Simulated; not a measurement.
# P2Ag2K4, B3LYP: a self-consistent calculation at fixed positions

Program: an electronic-structure code (development build), plane waves with its own PAW datasets. The cell matches entry 8103396 of the Crystallography Open Database, at 1.009 times its volume per atom.

## Input

Lengths are in Å, energies in eV and positions fractional. Keys for the starting density, mixing and convergence are left out.

```yaml
crystal:
  lattice:
    - [4.920519, 3.857992, 0.0]
    - [4.920519, -3.857992, 0.0]
    - [0.0, 0.0, -5.981041]
  atoms:
    - { symbol: P, position: [0.24794, 0.75206, 0.75] }
    - { symbol: P, position: [0.75206, 0.24794, 0.25] }
    - { symbol: Ag, position: [0.5, 0.5, 0.0] }
    - { symbol: Ag, position: [0.5, 0.5, 0.5] }
    - { symbol: K, position: [0.69043, 0.96835, 0.75] }
    - { symbol: K, position: [0.30957, 0.03165, 0.25] }
    - { symbol: K, position: [0.96835, 0.69043, 0.25] }
    - { symbol: K, position: [0.03165, 0.30957, 0.75] }
kpoints:
  mp_grid: { grid: [2, 2, 2], shift: [0, 0, 0] }
magnetization:
  spin_polarized: false
scf:
  occupations: { method: fermi_dirac }
hamiltonian:
  pseudopotentials: { kind: paw }
  xc: b3lyp
basis:
  ecutwfc: 420
```

## Result

The hybrid ran on the mesh above. Its free energy and density were then corrected to a 3×3×3 mesh, by adding the change that a BLYP run showed between the two meshes.

- Free energy: -22906.9043 eV per cell, -2863.3630 eV per atom (its zero depends on the PAW datasets)
- Valence electrons: 84
- k-points at the start of the run: 6
- Spin: not polarised

Electrons near each atom are the smooth valence density's integral over a sphere (radii in Å: P 1.39, Ag 1.40, K 1.40). The spheres may overlap, only waves up to 11 Å⁻¹ are summed, and the values aren't ionic charges.

| Atom | Electrons |
|---|---|
| P 1 | 4.48 |
| P 2 | 4.48 |
| Ag 3 | 18.18 |
| Ag 4 | 18.18 |
| K 5 | 7.85 |
| K 6 | 7.85 |
| K 7 | 7.85 |
| K 8 | 7.85 |

Long-wave Fourier components of the smooth valence density, as its integral over the cell times exp(-iG·r), in electrons:

| h k l | d, Å | Re | Im |
|---|---|---|---|
| 0 1 0 | 6.072 | -24.8 | 0.00 |
| 1 0 0 | 6.072 | -24.8 | 0.00 |
| 1 1 0 | 4.920 | 24.8 | 0.00 |
| 0 1 1 | 4.261 | 2.91 | 0.00 |
| 0 1 -1 | 4.261 | -2.91 | 0.00 |
| 1 0 1 | 4.261 | -2.91 | 0.00 |
| 1 0 -1 | 4.261 | 2.91 | 0.00 |
| 1 -1 0 | 3.858 | 19.2 | 0.00 |
| 1 -1 1 | 3.242 | -21.0 | 0.00 |
| 1 -1 -1 | 3.242 | 21.0 | 0.00 |
| 0 2 0 | 3.036 | 23.8 | 0.00 |
| 2 0 0 | 3.036 | 23.8 | 0.00 |
| 1 2 0 | 3.019 | -38.3 | 0.00 |
| 2 1 0 | 3.019 | -38.3 | 0.00 |

This state isn't known to be the ground state.
